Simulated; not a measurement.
# Ir4S8, LDA: a self-consistent calculation at fixed positions

Program: an electronic-structure code (development build), plane waves with its own PAW datasets. The cell is a known structure type with other elements put in, at an estimated volume. It was generated, and needn't be a real material.

## Input

Lengths are in Å, energies in eV and positions fractional. Keys for the starting density, mixing and convergence are left out.

```yaml
crystal:
  lattice:
    - [6.739647, 0.0, 0.0]
    - [0.0, 6.739647, 0.0]
    - [0.0, 0.0, 6.739647]
  atoms:
    - { symbol: Ir, position: [0.0, 0.0, 0.0] }
    - { symbol: Ir, position: [0.5, 0.0, 0.5] }
    - { symbol: Ir, position: [0.5, 0.5, 0.0] }
    - { symbol: Ir, position: [0.0, 0.5, 0.5] }
    - { symbol: S, position: [0.625, 0.625, 0.625] }
    - { symbol: S, position: [0.875, 0.375, 0.125] }
    - { symbol: S, position: [0.125, 0.875, 0.375] }
    - { symbol: S, position: [0.375, 0.125, 0.875] }
    - { symbol: S, position: [0.375, 0.375, 0.375] }
    - { symbol: S, position: [0.125, 0.625, 0.875] }
    - { symbol: S, position: [0.875, 0.125, 0.625] }
    - { symbol: S, position: [0.625, 0.875, 0.125] }
kpoints:
  mp_grid: { grid: [3, 3, 3], shift: [0.5, 0.5, 0.5] }
magnetization:
  spin_polarized: false
scf:
  occupations: { method: fermi_dirac }
  lower_state_search: "off"
hamiltonian:
  pseudopotentials: { kind: paw }
  xc: lda
basis:
  ecutwfc: 420
```

## Result

- Free energy: -53596.1321 eV per cell, -4466.3443 eV per atom (its zero depends on the PAW datasets)
- Energy extrapolated to zero smearing: -53595.9052 eV per cell
- Valence electrons: 116
- k-points at the start of the run: 4
- Spin: not polarised

Electrons near each atom are the smooth valence density's integral over a sphere (radii in Å: Ir 1.40, S 1.32). The spheres may overlap, only waves up to 11 Å⁻¹ are summed, and the values aren't ionic charges.

| Atom | Electrons |
|---|---|
| Ir 1 | 15.33 |
| Ir 2 | 15.33 |
| Ir 3 | 15.33 |
| Ir 4 | 15.33 |
| S 5 | 4.86 |
| S 6 | 4.86 |
| S 7 | 4.86 |
| S 8 | 4.86 |
| S 9 | 4.86 |
| S 10 | 4.86 |
| S 11 | 4.86 |
| S 12 | 4.86 |

Long-wave Fourier components of the smooth valence density, as its integral over the cell times exp(-iG·r), in electrons:

| h k l | d, Å | Re | Im |
|---|---|---|---|
| 1 1 1 | 3.891 | 38.3 | 0.00 |
| 1 1 -1 | 3.891 | 38.3 | 0.00 |
| 1 -1 1 | 3.891 | 38.3 | 0.00 |
| 1 -1 -1 | 3.891 | 38.3 | 0.00 |
| 0 0 2 | 3.370 | 43.6 | 0.00 |
| 0 2 0 | 3.370 | 43.6 | 0.00 |
| 2 0 0 | 3.370 | 43.6 | 0.00 |
| 0 2 1 | 3.014 | 14.0 | 0.00 |
| 0 2 -1 | 3.014 | -14.0 | 0.00 |
| 1 0 2 | 3.014 | 14.0 | 0.00 |
| 1 0 -2 | 3.014 | -14.0 | 0.00 |
| 2 1 0 | 3.014 | 14.0 | 0.00 |
| 2 -1 0 | 3.014 | -14.0 | 0.00 |
| 1 1 2 | 2.751 | -8.36 | 0.00 |

This state isn't known to be the ground state.
